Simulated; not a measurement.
# SrO6GePd, LDA with spin-orbit coupling: a self-consistent calculation at fixed positions

Program: an electronic-structure code (development build), plane waves with its own PAW datasets. The cell is a known structure type with other elements put in, at an estimated volume. It was generated, and needn't be a real material.

## Input

Lengths are in Å, energies in eV and positions fractional. Keys for the starting density, mixing and convergence are left out.

```yaml
crystal:
  lattice:
    - [2.397618, 4.152796, 0.0]
    - [-2.397618, 4.152796, 0.0]
    - [0.0, 0.0, 5.115458]
  atoms:
    - { symbol: Sr, position: [0.0, 0.0, 0.0] }
    - { symbol: O, position: [0.38, 0.625, 0.3111] }
    - { symbol: O, position: [0.995, 0.38, 0.3111] }
    - { symbol: O, position: [0.625, 0.995, 0.3111] }
    - { symbol: O, position: [0.995, 0.625, 0.6889] }
    - { symbol: O, position: [0.625, 0.38, 0.6889] }
    - { symbol: O, position: [0.38, 0.995, 0.6889] }
    - { symbol: Ge, position: [0.6667, 0.6666, 0.5] }
    - { symbol: Pd, position: [0.3333, 0.3334, 0.5] }
kpoints:
  mp_grid: { grid: [4, 4, 4], shift: [0.0, 0.0, 0.5] }
magnetization:
  noncollinear: true
  spin_orbit: true
scf:
  occupations: { method: fermi_dirac, width: 0.0261 }
hamiltonian:
  pseudopotentials: { kind: paw_fr }
  xc: lda
total_charge: 2
basis:
  ecutwfc: 420
```

## Result

- Free energy: -17849.9662 eV per cell, -1983.3296 eV per atom (its zero depends on the PAW datasets)
- Energy extrapolated to zero smearing: -17849.9642 eV per cell
- Valence electrons: 76
- k-points at the start of the run: 20
- Spin: spinor wavefunctions, with every site's spin moment under 0.01 μB

Electrons near each atom are the smooth valence density's integral over a sphere (radii in Å: Sr 1.40, O 0.95, Ge 1.40, Pd 1.40). The spheres may overlap, only waves up to 11 Å⁻¹ are summed, and the values aren't ionic charges.

| Atom | Electrons |
|---|---|
| Sr 1 | 8.10 |
| O 2 | 5.69 |
| O 3 | 5.69 |
| O 4 | 5.69 |
| O 5 | 5.69 |
| O 6 | 5.69 |
| O 7 | 5.69 |
| Ge 8 | 16.19 |
| Pd 9 | 19.57 |

Long-wave Fourier components of the smooth valence density, as its integral over the cell times exp(-iG·r), in electrons:

| h k l | d, Å | Re | Im |
|---|---|---|---|
| 0 0 1 | 5.115 | -31.4 | 0.00 |
| 0 1 0 | 4.153 | -10.4 | -1.73 |
| 1 0 0 | 4.153 | -10.4 | -1.73 |
| 1 1 0 | 4.153 | -10.4 | 1.73 |
| 0 1 1 | 3.224 | 17.4 | 1.45 |
| 0 1 -1 | 3.224 | 17.4 | 1.45 |
| 1 0 1 | 3.224 | 17.4 | 1.46 |
| 1 0 -1 | 3.224 | 17.4 | 1.46 |
| 1 1 1 | 3.224 | 17.4 | -1.46 |
| 1 1 -1 | 3.224 | 17.4 | -1.46 |
| 0 0 2 | 2.558 | 5.53 | 0.00 |
| 1 2 0 | 2.398 | 10.6 | 0.00 |
| 1 -1 0 | 2.398 | 10.6 | 0.00 |
| 2 1 0 | 2.398 | 10.6 | 0.00 |

This state isn't known to be the ground state.
